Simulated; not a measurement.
# Sr2Ag2As2MnI2, a composed functional: a self-consistent calculation at fixed positions

Program: an electronic-structure code (development build), plane waves with its own PAW datasets. The cell is a stack of two films. It was generated, and needn't be a real material.

## Input

Lengths are in Å, energies in eV and positions fractional. Keys for the starting density, mixing and convergence are left out.

```yaml
crystal:
  lattice:
    - [4.341152, 0.033185, -0.056319]
    - [0.05994, 7.607879, 0.106845]
    - [-0.110476, 0.11604, 8.521235]
  atoms:
    - { symbol: Sr, position: [0.57219, 0.143758, 0.28005] }
    - { symbol: Sr, position: [0.512455, 0.634218, 0.232628] }
    - { symbol: Ag, position: [0.06288, 0.882305, 0.484092] }
    - { symbol: Ag, position: [0.014807, 0.391761, 0.093712] }
    - { symbol: As, position: [0.073937, 0.393393, 0.469577] }
    - { symbol: As, position: [0.05349, 0.87639, 0.075547] }
    - { symbol: Mn, position: [0.468327, 0.938175, 0.693178] }
    - { symbol: I, position: [0.039084, 0.085907, 0.85241] }
    - { symbol: I, position: [0.52954, 0.595602, 0.859623] }
kpoints:
  mp_grid: { grid: [4, 3, 2], shift: [0.5, 0.5, 0.0] }
magnetization:
  spin_polarized: false
scf:
  occupations: { method: gaussian, width: 0.0841 }
  lower_state_search: "off"
hamiltonian:
  pseudopotentials: { kind: paw }
  xc: { exchange: { rpw86: 0.62, rpbe: 0.38 }, correlation: vwn5 }
basis:
  ecutwfc: 420
```

## Result

- Free energy: -51572.6498 eV per cell, -5730.2944 eV per atom (its zero depends on the PAW datasets)
- Energy extrapolated to zero smearing: -51572.6284 eV per cell
- Valence electrons: 137
- k-points at the start of the run: 12
- Spin: not polarised

Electrons near each atom are the smooth valence density's integral over a sphere (radii in Å: Sr 1.40, Ag 1.40, As 1.40, Mn 1.40, I 1.40). The spheres may overlap, only waves up to 11 Å⁻¹ are summed, and the values aren't ionic charges.

| Atom | Electrons |
|---|---|
| Sr 1 | 8.01 |
| Sr 2 | 8.08 |
| Ag 3 | 18.02 |
| Ag 4 | 18.02 |
| As 5 | 13.75 |
| As 6 | 14.14 |
| Mn 7 | 14.13 |
| I 8 | 15.16 |
| I 9 | 15.12 |

Long-wave Fourier components of the smooth valence density, as its integral over the cell times exp(-iG·r), in electrons:

| h k l | d, Å | Re | Im |
|---|---|---|---|
| 0 0 1 | 8.517 | 9.45 | -0.20 |
| 0 1 0 | 7.605 | 11.3 | 7.81 |
| 0 1 1 | 5.753 | -17.9 | 13.4 |
| 0 1 -1 | 5.595 | -3.01 | -18.9 |
| 1 0 0 | 4.340 | 27.4 | -16.8 |
| 0 0 2 | 4.258 | 11.7 | 1.30 |
| 1 0 -1 | 3.908 | 0.33 | 22.5 |
| 1 0 1 | 3.826 | 3.72 | -9.94 |
| 0 2 0 | 3.803 | 23.8 | 26.6 |
| 1 1 0 | 3.796 | 10.4 | -23.2 |
| 0 1 2 | 3.761 | -2.34 | -1.09 |
| 1 -1 0 | 3.743 | 5.78 | 8.97 |
| 0 1 -2 | 3.672 | -9.76 | 3.90 |
| 0 2 1 | 3.509 | 16.5 | -3.85 |

This state isn't known to be the ground state.
